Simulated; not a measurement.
# EuPdGe3, PBE: a self-consistent calculation at fixed positions

Program: an electronic-structure code (development build), plane waves with its own PAW datasets. The cell is a known structure type with other elements put in, then strained and with its atoms displaced. It was generated, and needn't be a real material.

## Input

Lengths are in Å, energies in eV and positions fractional. Keys for the starting density, mixing and convergence are left out.

```yaml
crystal:
  lattice:
    - [-0.010798, 4.455461, 0.013572]
    - [4.605606, -0.010798, -0.025835]
    - [2.326527, 2.207032, -5.091206]
  atoms:
    - { symbol: Eu, position: [0.983834, 0.004006, 0.007718] }
    - { symbol: Pd, position: [0.639622, 0.647901, 0.711521] }
    - { symbol: Ge, position: [0.404221, 0.411603, 0.199978] }
    - { symbol: Ge, position: [0.751504, 0.24911, 0.491181] }
    - { symbol: Ge, position: [0.261095, 0.747254, 0.491486] }
kpoints:
  mp_grid: { grid: [5, 4, 4], shift: [0.5, 0.5, 0.5] }
magnetization:
  spin_polarized: false
scf:
  occupations: { method: fermi_dirac, width: 0.0171 }
  lower_state_search: "off"
hamiltonian:
  pseudopotentials: { kind: paw }
  xc: pbe
basis:
  ecutwfc: 420
```

## Result

- Free energy: -28620.1575 eV per cell, -5724.0315 eV per atom (its zero depends on the PAW datasets)
- Energy extrapolated to zero smearing: -28620.1419 eV per cell
- Valence electrons: 77
- k-points at the start of the run: 40
- Spin: not polarised

Electrons near each atom are the smooth valence density's integral over a sphere (radii in Å: Eu 1.40, Pd 1.40, Ge 1.40). The spheres may overlap, only waves up to 11 Å⁻¹ are summed, and the values aren't ionic charges.

| Atom | Electrons |
|---|---|
| Eu 1 | 14.63 |
| Pd 2 | 17.49 |
| Ge 3 | 13.02 |
| Ge 4 | 12.98 |
| Ge 5 | 12.98 |

Long-wave Fourier components of the smooth valence density, as its integral over the cell times exp(-iG·r), in electrons:

| h k l | d, Å | Re | Im |
|---|---|---|---|
| 0 0 1 | 5.085 | -10.5 | 1.46 |
| 0 1 1 | 4.213 | -5.43 | -4.65 |
| 0 1 0 | 4.178 | -6.09 | 5.16 |
| 1 0 0 | 4.090 | -7.00 | 5.78 |
| 1 0 1 | 4.072 | -4.59 | -3.88 |
| 1 -1 0 | 3.210 | 12.3 | 3.43 |
| 1 1 1 | 3.195 | 12.3 | -1.16 |
| 0 1 2 | 2.745 | 21.9 | 2.74 |
| 1 -1 -1 | 2.729 | 27.1 | -2.10 |
| 0 1 -1 | 2.715 | 20.9 | -4.47 |
| 1 1 2 | 2.709 | 26.1 | 2.72 |
| 1 0 -1 | 2.706 | 21.3 | -2.81 |
| 1 1 0 | 2.701 | 27.9 | -1.85 |
| 1 -1 1 | 2.699 | 26.8 | 2.40 |

A later search on this cell and these settings reached a state 3.6 meV per atom lower, so the state above isn't the ground state.
